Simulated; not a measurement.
# YSi2, a composed functional: a self-consistent calculation at fixed positions

Program: an electronic-structure code (development build), plane waves with its own PAW datasets. The cell is a known structure type with other elements put in, then strained and with its atoms displaced. It was generated, and needn't be a real material.

## Input

Lengths are in Å, energies in eV and positions fractional. Keys for the starting density, mixing and convergence are left out.

```yaml
crystal:
  lattice:
    - [3.858798, 0.005989, 0.013612]
    - [-1.924212, 3.323793, -0.011584]
    - [0.014701, -0.005959, 4.130232]
  atoms:
    - { symbol: "Y", position: [0.982497, 0.982189, 0.028659] }
    - { symbol: Si, position: [0.361844, 0.700112, 0.491729] }
    - { symbol: Si, position: [0.673655, 0.303743, 0.511743] }
kpoints:
  mp_grid: { grid: [5, 5, 4], shift: [0.5, 0.5, 0.0] }
magnetization:
  spin_polarized: false
scf:
  occupations: { method: fermi_dirac }
  lower_state_search: "off"
hamiltonian:
  pseudopotentials: { kind: paw }
  xc: { exchange: { b88: 0.51, pbe: 0.49 }, correlation: pbe }
basis:
  ecutwfc: 420
```

## Result

- Free energy: -5130.9022 eV per cell, -1710.3007 eV per atom (its zero depends on the PAW datasets)
- Energy extrapolated to zero smearing: -5130.8770 eV per cell
- Valence electrons: 19
- k-points at the start of the run: 51
- Spin: not polarised

Electrons near each atom are the smooth valence density's integral over a sphere (radii in Å: Y 1.40, Si 1.40). The spheres may overlap, only waves up to 11 Å⁻¹ are summed, and the values aren't ionic charges.

| Atom | Electrons |
|---|---|
| Y 1 | 9.02 |
| Si 2 | 4.00 |
| Si 3 | 3.99 |

Long-wave Fourier components of the smooth valence density, as its integral over the cell times exp(-iG·r), in electrons:

| h k l | d, Å | Re | Im |
|---|---|---|---|
| 0 0 1 | 4.130 | 2.85 | -1.25 |
| 1 0 0 | 3.342 | 4.24 | 0.85 |
| 1 -1 0 | 3.333 | 4.11 | 0.18 |
| 0 1 0 | 3.327 | 5.00 | 0.68 |
| 1 0 1 | 2.604 | 5.06 | -0.40 |
| 1 -1 1 | 2.604 | 5.23 | -0.90 |
| 0 1 -1 | 2.595 | 4.41 | 1.25 |
| 1 0 -1 | 2.592 | 4.98 | 1.15 |
| 0 1 1 | 2.587 | 4.74 | -0.31 |
| 1 -1 -1 | 2.584 | 5.00 | 0.70 |
| 0 0 2 | 2.065 | 2.97 | -1.02 |
| 2 -1 0 | 1.929 | 2.54 | 0.28 |
| 1 1 0 | 1.925 | 2.44 | 0.59 |
| 1 -2 0 | 1.920 | 2.46 | -0.29 |

This state isn't known to be the ground state.
